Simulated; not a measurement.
# Nb2P2Li2, r2SCAN: a self-consistent calculation at fixed positions

Program: an electronic-structure code (development build), plane waves with its own PAW datasets. The cell is a known structure type with other elements put in, at an estimated volume. It was generated, and needn't be a real material.

## Input

Lengths are in Å, energies in eV and positions fractional. Keys for the starting density, mixing and convergence are left out.

```yaml
crystal:
  lattice:
    - [4.289672, 0.0, 0.0]
    - [0.0, 4.289672, 0.0]
    - [0.0, 0.0, 6.21766]
  atoms:
    - { symbol: Nb, position: [0.0, 0.0, 0.0] }
    - { symbol: Nb, position: [0.5, 0.5, 0.0] }
    - { symbol: P, position: [0.0, 0.5, 0.758] }
    - { symbol: P, position: [0.5, 0.0, 0.242] }
    - { symbol: Li, position: [0.0, 0.0, 0.5] }
    - { symbol: Li, position: [0.5, 0.5, 0.5] }
kpoints:
  mp_grid: { grid: [4, 4, 3], shift: [0.5, 0.5, 0.5] }
magnetization:
  spin_polarized: false
scf:
  occupations: { method: cold, width: 0.0238 }
  lower_state_search: "off"
hamiltonian:
  pseudopotentials: { kind: paw }
  xc: r2scan
basis:
  ecutwfc: 500
```

## Result

- Free energy: -11059.2942 eV per cell, -1843.2157 eV per atom (its zero depends on the PAW datasets)
- Energy extrapolated to zero smearing: -11059.2942 eV per cell
- Valence electrons: 42
- k-points at the start of the run: 6
- Spin: not polarised

Electrons near each atom are the smooth valence density's integral over a sphere (radii in Å: Nb 1.40, P 1.39, Li 1.40). The spheres may overlap, only waves up to 11 Å⁻¹ are summed, and the values aren't ionic charges.

| Atom | Electrons |
|---|---|
| Nb 1 | 11.27 |
| Nb 2 | 11.27 |
| P 3 | 4.72 |
| P 4 | 4.72 |
| Li 5 | 2.63 |
| Li 6 | 2.63 |

Long-wave Fourier components of the smooth valence density, as its integral over the cell times exp(-iG·r), in electrons:

| h k l | d, Å | Re | Im |
|---|---|---|---|
| 0 0 1 | 6.218 | 17.2 | 0.00 |
| 0 1 1 | 3.531 | 0.00 | -4.85 |
| 0 1 -1 | 3.531 | 0.00 | 4.85 |
| 1 0 1 | 3.531 | 0.00 | 4.85 |
| 1 0 -1 | 3.531 | 0.00 | -4.85 |
| 0 0 2 | 3.109 | 13.9 | 0.00 |
| 1 1 0 | 3.033 | 13.5 | 0.00 |
| 1 -1 0 | 3.033 | 13.5 | 0.00 |
| 1 1 1 | 2.726 | 8.44 | 0.00 |
| 1 1 -1 | 2.726 | 8.44 | 0.00 |
| 1 -1 1 | 2.726 | 8.44 | 0.00 |
| 1 -1 -1 | 2.726 | 8.44 | 0.00 |
| 0 1 2 | 2.517 | 0.00 | -0.27 |
| 0 1 -2 | 2.517 | 0.00 | 0.27 |

This state isn't known to be the ground state.
